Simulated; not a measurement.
# Te2Na6O8, PBE: a self-consistent calculation at fixed positions

Program: an electronic-structure code (development build), plane waves with its own PAW datasets. The cell is a known structure type with other elements put in, at an estimated volume. It was generated, and needn't be a real material.

## Input

Lengths are in Å, energies in eV and positions fractional. Keys for the starting density, mixing and convergence are left out.

```yaml
crystal:
  lattice:
    - [0.0, 4.948637, 3.429539]
    - [0.0, -4.948637, 3.429539]
    - [6.862737, 0.0, -3.429539]
  atoms:
    - { symbol: Te, position: [0.13141, 0.13141, 0.26282] }
    - { symbol: Te, position: [0.86859, 0.86859, 0.73718] }
    - { symbol: Na, position: [0.6145, 0.6145, 0.229] }
    - { symbol: Na, position: [0.3855, 0.3855, 0.771] }
    - { symbol: Na, position: [0.5, 0.0, 0.0] }
    - { symbol: Na, position: [0.0, 0.5, 0.0] }
    - { symbol: Na, position: [0.75, 0.25, 0.5] }
    - { symbol: Na, position: [0.25, 0.75, 0.5] }
    - { symbol: O, position: [0.7508, 0.7508, 0.0] }
    - { symbol: O, position: [0.2492, 0.2492, 0.0] }
    - { symbol: O, position: [0.5, 0.5, 0.5] }
    - { symbol: O, position: [0.0, 0.0, 0.5] }
    - { symbol: O, position: [0.3446, 0.9154, 0.26] }
    - { symbol: O, position: [0.6554, 0.0846, 0.74] }
    - { symbol: O, position: [0.9154, 0.3446, 0.26] }
    - { symbol: O, position: [0.0846, 0.6554, 0.74] }
kpoints:
  mp_grid: { grid: [4, 4, 3], shift: [0.0, 0.0, 0.0] }
magnetization:
  spin_polarized: false
scf:
  occupations: { method: cold, width: 0.0872 }
  lower_state_search: "off"
hamiltonian:
  pseudopotentials: { kind: paw }
  xc: pbe
basis:
  ecutwfc: 420
```

## Result

- Free energy: -27417.3153 eV per cell, -1713.5822 eV per atom (its zero depends on the PAW datasets)
- Energy extrapolated to zero smearing: -27417.3144 eV per cell
- Valence electrons: 134
- k-points at the start of the run: 17
- Spin: not polarised

Electrons near each atom are the smooth valence density's integral over a sphere (radii in Å: Te 1.40, Na 1.40, O 0.95). The spheres may overlap, only waves up to 11 Å⁻¹ are summed, and the values aren't ionic charges.

| Atom | Electrons |
|---|---|
| Te 1 | 13.78 |
| Te 2 | 13.78 |
| Na 3 | 8.33 |
| Na 4 | 8.33 |
| Na 5 | 8.35 |
| Na 6 | 8.35 |
| Na 7 | 8.43 |
| Na 8 | 8.43 |
| O 9 | 5.49 |
| O 10 | 5.49 |
| O 11 | 5.51 |
| O 12 | 5.51 |
| O 13 | 5.54 |
| O 14 | 5.54 |
| O 15 | 5.54 |
| O 16 | 5.54 |

Long-wave Fourier components of the smooth valence density, as its integral over the cell times exp(-iG·r), in electrons:

| h k l | d, Å | Re | Im |
|---|---|---|---|
| 0 0 1 | 6.863 | -1.58 | 0.00 |
| 0 1 0 | 5.215 | 8.89 | 0.00 |
| 1 0 0 | 5.215 | 8.89 | 0.00 |
| 0 1 -1 | 5.215 | 8.89 | 0.00 |
| 1 0 -1 | 5.215 | 8.89 | 0.00 |
| 1 -1 0 | 4.949 | 11.1 | 0.00 |
| 1 -1 1 | 4.014 | 1.31 | 0.00 |
| 1 -1 -1 | 4.014 | 1.31 | 0.00 |
| 0 1 1 | 3.553 | -11.8 | 0.00 |
| 1 0 1 | 3.553 | -11.8 | 0.00 |
| 0 1 -2 | 3.553 | -11.8 | 0.00 |
| 1 0 -2 | 3.553 | -11.8 | 0.00 |
| 0 0 2 | 3.431 | -5.17 | 0.00 |
| 1 1 -1 | 3.429 | 6.08 | 0.00 |

This state isn't known to be the ground state.
